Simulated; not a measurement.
# Re10Ge4Si2, r2SCAN: a self-consistent calculation at fixed positions

Program: an electronic-structure code (development build), plane waves with its own PAW datasets. The cell is a known structure type with other elements put in, at an estimated volume. It was generated, and needn't be a real material.

## Input

Lengths are in Å, energies in eV and positions fractional. Keys for the starting density, mixing and convergence are left out.

```yaml
crystal:
  lattice:
    - [0.0, 6.393182, 0.0]
    - [6.393182, 0.0, 0.0]
    - [3.196591, 3.196591, -5.876728]
  atoms:
    - { symbol: Re, position: [0.8041, 0.3041, 0.7224] }
    - { symbol: Re, position: [0.3041, 0.4735, 0.7224] }
    - { symbol: Re, position: [0.4735, 0.9735, 0.7224] }
    - { symbol: Re, position: [0.9735, 0.8041, 0.7224] }
    - { symbol: Re, position: [0.6959, 0.5265, 0.2776] }
    - { symbol: Re, position: [0.1959, 0.6959, 0.2776] }
    - { symbol: Re, position: [0.0265, 0.1959, 0.2776] }
    - { symbol: Re, position: [0.5265, 0.0265, 0.2776] }
    - { symbol: Re, position: [0.0, 0.0, 0.0] }
    - { symbol: Re, position: [0.5, 0.5, 0.0] }
    - { symbol: Ge, position: [0.875, 0.375, 0.0] }
    - { symbol: Ge, position: [0.375, 0.125, 0.0] }
    - { symbol: Ge, position: [0.125, 0.625, 0.0] }
    - { symbol: Ge, position: [0.625, 0.875, 0.0] }
    - { symbol: Si, position: [0.25, 0.25, 0.5] }
    - { symbol: Si, position: [0.75, 0.75, 0.5] }
kpoints:
  mp_grid: { grid: [3, 3, 3], shift: [0.0, 0.0, 0.5] }
magnetization:
  spin_polarized: false
scf:
  occupations: { method: fermi_dirac }
  lower_state_search: "off"
hamiltonian:
  pseudopotentials: { kind: paw }
  xc: r2scan
basis:
  ecutwfc: 500
```

## Result

- Free energy: -127286.5840 eV per cell, -7955.4115 eV per atom (its zero depends on the PAW datasets)
- Energy extrapolated to zero smearing: -127286.3267 eV per cell
- Valence electrons: 214
- k-points at the start of the run: 6
- Spin: not polarised

Electrons near each atom are the smooth valence density's integral over a sphere (radii in Å: Re 1.40, Ge 1.40, Si 1.40). The spheres may overlap, only waves up to 11 Å⁻¹ are summed, and the values aren't ionic charges.

| Atom | Electrons |
|---|---|
| Re 1 | 13.73 |
| Re 2 | 13.73 |
| Re 3 | 13.73 |
| Re 4 | 13.73 |
| Re 5 | 13.73 |
| Re 6 | 13.73 |
| Re 7 | 13.73 |
| Re 8 | 13.73 |
| Re 9 | 13.93 |
| Re 10 | 13.93 |
| Ge 11 | 14.25 |
| Ge 12 | 14.25 |
| Ge 13 | 14.25 |
| Ge 14 | 14.25 |
| Si 15 | 3.48 |
| Si 16 | 3.48 |

Long-wave Fourier components of the smooth valence density, as its integral over the cell times exp(-iG·r), in electrons:

| h k l | d, Å | Re | Im |
|---|---|---|---|
| 0 0 1 | 5.877 | 52.0 | 0.00 |
| 1 1 1 | 4.521 | -19.3 | 0.00 |
| 1 -1 0 | 4.521 | -19.3 | 0.00 |
| 1 1 0 | 3.583 | -1.44 | 0.00 |
| 1 1 2 | 3.583 | -1.44 | 0.00 |
| 1 -1 1 | 3.583 | -1.44 | 0.00 |
| 1 -1 -1 | 3.583 | -1.44 | 0.00 |
| 0 2 1 | 3.197 | -13.9 | 0.00 |
| 2 0 1 | 3.197 | -13.9 | 0.00 |
| 0 0 2 | 2.938 | -4.44 | 0.00 |
| 0 2 0 | 2.808 | 18.7 | 0.00 |
| 0 2 2 | 2.808 | 18.7 | 0.00 |
| 2 0 0 | 2.808 | 18.7 | 0.00 |
| 2 0 2 | 2.808 | 18.7 | 0.00 |

This state isn't known to be the ground state.
